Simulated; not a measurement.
# Ru2Hf2, PBEsol: a self-consistent calculation at fixed positions

Program: an electronic-structure code (development build), plane waves with its own PAW datasets. The cell is a known structure type with other elements put in, at an estimated volume. It was generated, and needn't be a real material.

## Input

Lengths are in Å, energies in eV and positions fractional. Keys for the starting density, mixing and convergence are left out.

```yaml
crystal:
  lattice:
    - [3.44653796, 0.0, 0.0]
    - [1.72326898, -5.23994023, 0.0]
    - [0.0, 0.0, -4.32504691]
  atoms:
    - { symbol: Ru, position: [0.0817, 0.8366, 0.75] }
    - { symbol: Ru, position: [0.9183, 0.1634, 0.25] }
    - { symbol: Hf, position: [0.3609, 0.2782, 0.75] }
    - { symbol: Hf, position: [0.6391, 0.7218, 0.25] }
kpoints:
  mp_grid: { grid: [6, 4, 4], shift: [0.0, 0.0, 0.5] }
magnetization:
  spin_polarized: false
scf:
  occupations: { method: cold, width: 0.0444 }
  lower_state_search: "off"
hamiltonian:
  pseudopotentials: { kind: paw }
  xc: pbesol
basis:
  ecutwfc: 420
```

## Result

- Free energy: -42829.9069 eV per cell, -10707.4767 eV per atom (its zero depends on the PAW datasets)
- Energy extrapolated to zero smearing: -42829.9061 eV per cell
- Valence electrons: 84
- k-points at the start of the run: 28
- Spin: not polarised

Electrons near each atom are the smooth valence density's integral over a sphere (radii in Å: Ru 1.40, Hf 1.40). The spheres may overlap, only waves up to 11 Å⁻¹ are summed, and the values aren't ionic charges.

| Atom | Electrons |
|---|---|
| Ru 1 | 15.23 |
| Ru 2 | 15.23 |
| Hf 3 | 23.93 |
| Hf 4 | 23.93 |

Long-wave Fourier components of the smooth valence density, as the integral over the cell of the density times exp(-iG·r), in electrons:

| h k l | d, Å | Re | Im |
|---|---|---|---|
| 0 1 0 | 5.240 | 6.04 | 0.00 |
| 0 1 1 | 3.336 | 18.3 | 0.00 |
| 0 1 -1 | 3.336 | -18.3 | 0.00 |
| 1 0 0 | 3.274 | -5.33 | 0.00 |
| 1 1 0 | 3.274 | -5.33 | 0.00 |
| 0 2 0 | 2.620 | -37.3 | 0.00 |
| 1 0 1 | 2.610 | 32.3 | 0.00 |
| 1 0 -1 | 2.610 | -32.3 | 0.00 |
| 1 1 1 | 2.610 | -32.3 | 0.00 |
| 1 1 -1 | 2.610 | 32.3 | 0.00 |
| 1 2 0 | 2.453 | 26.3 | 0.00 |
| 1 -1 0 | 2.453 | 26.3 | 0.00 |
| 0 2 1 | 2.241 | -21.5 | 0.00 |
| 0 2 -1 | 2.241 | 21.5 | 0.00 |

This state isn't known to be the ground state.
